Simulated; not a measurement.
# Mg4Mo2Ge4C2, a composed functional: a self-consistent calculation at fixed positions

Program: an electronic-structure code (development build), plane waves with its own PAW datasets. The cell is a known structure type with other elements put in, then strained and with its atoms displaced. It was generated, and needn't be a real material.

## Input

Lengths are in Å, energies in eV and positions fractional. Keys for the starting density, mixing and convergence are left out.

```yaml
crystal:
  lattice:
    - [6.414254, 0.123142, -0.143267]
    - [0.123142, 6.369733, -0.050512]
    - [-0.086469, -0.030486, 4.016337]
  atoms:
    - { symbol: Mg, position: [0.177727, 0.668027, 0.531257] }
    - { symbol: Mg, position: [0.300532, 0.177897, 0.535002] }
    - { symbol: Mg, position: [0.803525, 0.324824, 0.508887] }
    - { symbol: Mg, position: [0.687728, 0.800535, 0.518229] }
    - { symbol: Mo, position: [0.007948, 0.980869, 0.968201] }
    - { symbol: Mo, position: [0.50425, 0.526108, 0.018243] }
    - { symbol: Ge, position: [0.631562, 0.135736, 0.987518] }
    - { symbol: Ge, position: [0.861661, 0.642209, 0.977239] }
    - { symbol: Ge, position: [0.378699, 0.883204, 0.970857] }
    - { symbol: Ge, position: [0.119669, 0.37415, 0.029976] }
    - { symbol: C, position: [0.972576, 0.009604, 0.45098] }
    - { symbol: C, position: [0.492809, 0.490876, 0.498493] }
kpoints:
  mp_grid: { grid: [3, 3, 5], shift: [0.0, 0.5, 0.0] }
magnetization:
  spin_polarized: false
scf:
  occupations: { method: gaussian, width: 0.0108 }
  lower_state_search: "off"
hamiltonian:
  pseudopotentials: { kind: paw }
  xc:
    exchange: { pbe: { weight: 1.0, kappa: 1.294, mu: 0.1528 } }
    correlation: pbe
basis:
  ecutwfc: 420
```

## Result

- Free energy: -35040.1134 eV per cell, -2920.0094 eV per atom (its zero depends on the PAW datasets)
- Energy extrapolated to zero smearing: -35040.1130 eV per cell
- Valence electrons: 132
- k-points at the start of the run: 23
- Spin: not polarised

Electrons near each atom are the smooth valence density's integral over a sphere (radii in Å: Mg 1.40, Mo 1.40, Ge 1.40, C 1.06). The spheres may overlap, only waves up to 11 Å⁻¹ are summed, and the values aren't ionic charges.

| Atom | Electrons |
|---|---|
| Mg 1 | 9.26 |
| Mg 2 | 9.25 |
| Mg 3 | 9.32 |
| Mg 4 | 9.38 |
| Mo 5 | 13.35 |
| Mo 6 | 13.33 |
| Ge 7 | 13.29 |
| Ge 8 | 13.61 |
| Ge 9 | 13.55 |
| Ge 10 | 13.27 |
| C 11 | 3.83 |
| C 12 | 3.88 |

Long-wave Fourier components of the smooth valence density, as its integral over the cell times exp(-iG·r), in electrons:

| h k l | d, Å | Re | Im |
|---|---|---|---|
| 1 0 0 | 6.406 | 0.31 | 1.96 |
| 0 1 0 | 6.366 | -0.83 | 3.12 |
| 1 1 0 | 4.604 | -1.52 | -1.72 |
| 1 -1 0 | 4.432 | 1.57 | -1.05 |
| 0 0 1 | 4.013 | 26.5 | 7.04 |
| 1 0 -1 | 3.469 | -1.04 | 0.98 |
| 0 1 -1 | 3.417 | 5.90 | -2.04 |
| 0 1 1 | 3.373 | -1.22 | 6.77 |
| 1 0 1 | 3.336 | -0.63 | 0.10 |
| 2 0 0 | 3.203 | -1.33 | -2.33 |
| 0 2 0 | 3.183 | -0.25 | -2.22 |
| 1 1 -1 | 3.089 | -3.21 | 0.33 |
| 1 -1 -1 | 3.005 | -7.75 | 1.94 |
| 1 1 1 | 2.965 | -3.14 | -1.65 |

This state isn't known to be the ground state.
